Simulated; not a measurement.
# Ni4S8Tm4, PBE: a self-consistent calculation at fixed positions

Program: an electronic-structure code (development build), plane waves with its own PAW datasets. The cell is a known structure type with other elements put in, then strained and with its atoms displaced. It was generated, and needn't be a real material.

## Input

Lengths are in Å, energies in eV and positions fractional. Keys for the starting density, mixing and convergence are left out.

```yaml
crystal:
  lattice:
    - [13.186923, 0.034378, -0.005401]
    - [0.010211, 3.95375, -0.006055]
    - [-0.002547, -0.009616, 6.152836]
  atoms:
    - { symbol: Ni, position: [0.448725, 0.223371, 0.388069] }
    - { symbol: Ni, position: [0.060397, 0.771593, 0.891761] }
    - { symbol: Ni, position: [0.951851, 0.241464, 0.091174] }
    - { symbol: Ni, position: [0.561782, 0.751598, 0.614149] }
    - { symbol: S, position: [0.457398, 0.270714, 0.759222] }
    - { symbol: S, position: [0.037793, 0.740035, 0.267631] }
    - { symbol: S, position: [0.962296, 0.287496, 0.725846] }
    - { symbol: S, position: [0.533642, 0.732643, 0.244472] }
    - { symbol: S, position: [0.28692, 0.259848, 0.23547] }
    - { symbol: S, position: [0.213381, 0.742101, 0.712803] }
    - { symbol: S, position: [0.793907, 0.226147, 0.265975] }
    - { symbol: S, position: [0.696132, 0.72792, 0.784592] }
    - { symbol: Tm, position: [0.141933, 0.261649, 0.484105] }
    - { symbol: Tm, position: [0.360664, 0.751183, 0.000464] }
    - { symbol: Tm, position: [0.626945, 0.25844, 0.002611] }
    - { symbol: Tm, position: [0.86519, 0.770582, 0.504812] }
kpoints:
  mp_grid: { grid: [2, 5, 3], shift: [0.0, 0.0, 0.5] }
magnetization:
  spin_polarized: false
scf:
  occupations: { method: fermi_dirac }
  lower_state_search: "off"
hamiltonian:
  pseudopotentials: { kind: paw }
  xc: pbe
basis:
  ecutwfc: 420
```

## Result

- Free energy: -82238.4482 eV per cell, -5139.9030 eV per atom (its zero depends on the PAW datasets)
- Energy extrapolated to zero smearing: -82237.5843 eV per cell
- Valence electrons: 212
- k-points at the start of the run: 16
- Spin: not polarised

Electrons near each atom are the smooth valence density's integral over a sphere (radii in Å: Ni 1.38, S 1.32, Tm 1.40). The spheres may overlap, only waves up to 11 Å⁻¹ are summed, and the values aren't ionic charges.

| Atom | Electrons |
|---|---|
| Ni 1 | 17.53 |
| Ni 2 | 17.43 |
| Ni 3 | 17.48 |
| Ni 4 | 17.71 |
| S 5 | 5.42 |
| S 6 | 5.42 |
| S 7 | 5.42 |
| S 8 | 5.45 |
| S 9 | 5.51 |
| S 10 | 5.48 |
| S 11 | 5.42 |
| S 12 | 5.63 |
| Tm 13 | 21.01 |
| Tm 14 | 20.93 |
| Tm 15 | 21.01 |
| Tm 16 | 20.93 |

Long-wave Fourier components of the smooth valence density, as its integral over the cell times exp(-iG·r), in electrons:

| h k l | d, Å | Re | Im |
|---|---|---|---|
| 1 0 0 | 13.187 | -1.27 | -2.56 |
| 2 0 0 | 6.593 | 40.7 | -3.72 |
| 0 0 1 | 6.153 | 0.84 | -0.44 |
| 1 0 -1 | 5.577 | -4.17 | -0.67 |
| 1 0 1 | 5.574 | -9.50 | -0.84 |
| 2 0 -1 | 4.500 | -19.5 | -0.66 |
| 2 0 1 | 4.497 | 26.9 | -0.66 |
| 3 0 0 | 4.396 | -0.50 | 6.21 |
| 0 1 0 | 3.954 | 3.27 | 0.10 |
| 1 1 0 | 3.793 | 0.54 | 1.78 |
| 1 -1 0 | 3.782 | 2.55 | 0.32 |
| 3 0 -1 | 3.578 | 84.1 | -3.93 |
| 3 0 1 | 3.575 | 77.3 | 1.77 |
| 2 1 0 | 3.399 | -14.8 | 1.85 |

This state isn't known to be the ground state.
